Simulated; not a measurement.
# O12Pt2Na4H12, PBE: a self-consistent calculation at fixed positions

Program: an electronic-structure code (development build), plane waves with its own PAW datasets. The cell is a slab in vacuum. It was generated, and needn't be a real material.

## Input

Lengths are in Å, energies in eV and positions fractional. Keys for the starting density, mixing and convergence are left out.

```yaml
crystal:
  lattice:
    - [4.694825, 0.0, 0.0]
    - [0.090594, -5.830981, 0.0]
    - [0.0, 0.0, 26.22344691]
  atoms:
    - { symbol: O, position: [0.251117, 0.93086, 0.37991705] }
    - { symbol: O, position: [0.24395, 0.429187, 0.56988171] }
    - { symbol: O, position: [0.251198, 0.305131, 0.3241374] }
    - { symbol: O, position: [0.256757, 0.835575, 0.51244996] }
    - { symbol: O, position: [0.244783, 0.373749, 0.4638667] }
    - { symbol: O, position: [0.237771, 0.879228, 0.65606926] }
    - { symbol: O, position: [0.750459, 0.651052, 0.45736716] }
    - { symbol: O, position: [0.725385, 0.170499, 0.64843226] }
    - { symbol: O, position: [0.731262, 0.767593, 0.33091278] }
    - { symbol: O, position: [0.740246, 0.258971, 0.52214846] }
    - { symbol: O, position: [0.733743, 0.209762, 0.37944595] }
    - { symbol: O, position: [0.702226, 0.706819, 0.56550029] }
    - { symbol: Pt, position: [0.006729, 0.034425, 0.32774358] }
    - { symbol: Pt, position: [0.001131, 0.551756, 0.5140498] }
    - { symbol: Na, position: [0.002324, 0.545069, 0.38873796] }
    - { symbol: Na, position: [0.987387, 0.059594, 0.5806204] }
    - { symbol: Na, position: [0.985262, 0.036826, 0.45271571] }
    - { symbol: Na, position: [0.981921, 0.555026, 0.63906403] }
    - { symbol: H, position: [0.387536, 0.015614, 0.39334658] }
    - { symbol: H, position: [0.382168, 0.529179, 0.58518837] }
    - { symbol: H, position: [0.368021, 0.830472, 0.48872452] }
    - { symbol: H, position: [0.373684, 0.313581, 0.6758626] }
    - { symbol: H, position: [0.408533, 0.304507, 0.48418631] }
    - { symbol: H, position: [0.399046, 0.793875, 0.66343768] }
    - { symbol: H, position: [0.596421, 0.563606, 0.4516385] }
    - { symbol: H, position: [0.587651, 0.082615, 0.64456839] }
    - { symbol: H, position: [0.614386, 0.767482, 0.35921636] }
    - { symbol: H, position: [0.594576, 0.270931, 0.54696781] }
    - { symbol: H, position: [0.589779, 0.293826, 0.36729832] }
    - { symbol: H, position: [0.57555, 0.79067, 0.55689351] }
kpoints:
  mp_grid: { grid: [4, 3, 1], shift: [0.5, 0.0, 0.0] }
magnetization:
  spin_polarized: false
scf:
  occupations: { method: gaussian, width: 0.2433 }
  lower_state_search: "off"
hamiltonian:
  pseudopotentials: { kind: paw }
  xc: pbe
efield:
  axis: 3
  dipole_correction: true
  amplitude: 0.142
basis:
  ecutwfc: 420
```

## Result

- Free energy: -37979.5342 eV per cell, -1265.9845 eV per atom (its zero depends on the PAW datasets)
- Energy extrapolated to zero smearing: -37979.3762 eV per cell
- Valence electrons: 156
- k-points at the start of the run: 6
- Spin: not polarised

Electrons near each atom are the smooth valence density's integral over a sphere (radii in Å: O 0.95, Pt 1.40, Na 1.40, H 0.66). The spheres may overlap, only waves up to 11 Å⁻¹ are summed, and the values aren't ionic charges.

| Atom | Electrons |
|---|---|
| O 1 | 5.97 |
| O 2 | 5.87 |
| O 3 | 5.46 |
| O 4 | 5.99 |
| O 5 | 5.80 |
| O 6 | 5.76 |
| O 7 | 5.94 |
| O 8 | 5.78 |
| O 9 | 5.83 |
| O 10 | 5.84 |
| O 11 | 5.86 |
| O 12 | 5.98 |
| Pt 13 | 17.12 |
| Pt 14 | 17.29 |
| Na 15 | 8.44 |
| Na 16 | 8.42 |
| Na 17 | 8.41 |
| Na 18 | 8.32 |
| H 19 | 1.29 |
| H 20 | 1.06 |
| H 21 | 1.57 |
| H 22 | 0.39 |
| H 23 | 0.95 |
| H 24 | 1.20 |
| H 25 | 1.24 |
| H 26 | 1.47 |
| H 27 | 1.19 |
| H 28 | 1.12 |
| H 29 | 1.29 |
| H 30 | 1.64 |

Long-wave Fourier components of the smooth valence density, as its integral over the cell times exp(-iG·r), in electrons:

| h k l | d, Å | Re | Im |
|---|---|---|---|
| 0 0 1 | 26.223 | -120 | -16.0 |
| 0 0 2 | 13.112 | 42.4 | 12.6 |
| 0 0 3 | 8.741 | 15.0 | 7.19 |
| 0 0 4 | 6.556 | -18.2 | -22.2 |
| 0 1 0 | 5.831 | 1.27 | 0.71 |
| 0 1 1 | 5.692 | 2.29 | -14.5 |
| 0 1 -1 | 5.692 | 11.1 | 9.73 |
| 0 1 2 | 5.328 | -17.1 | 18.2 |
| 0 1 -2 | 5.328 | -26.1 | -7.33 |
| 0 0 5 | 5.245 | -13.3 | 18.3 |
| 0 1 3 | 4.851 | 25.9 | -9.20 |
| 0 1 -3 | 4.851 | 27.4 | -3.46 |
| 1 0 0 | 4.694 | 48.8 | 0.60 |
| 1 0 1 | 4.621 | -37.6 | -10.5 |

This state isn't known to be the ground state.
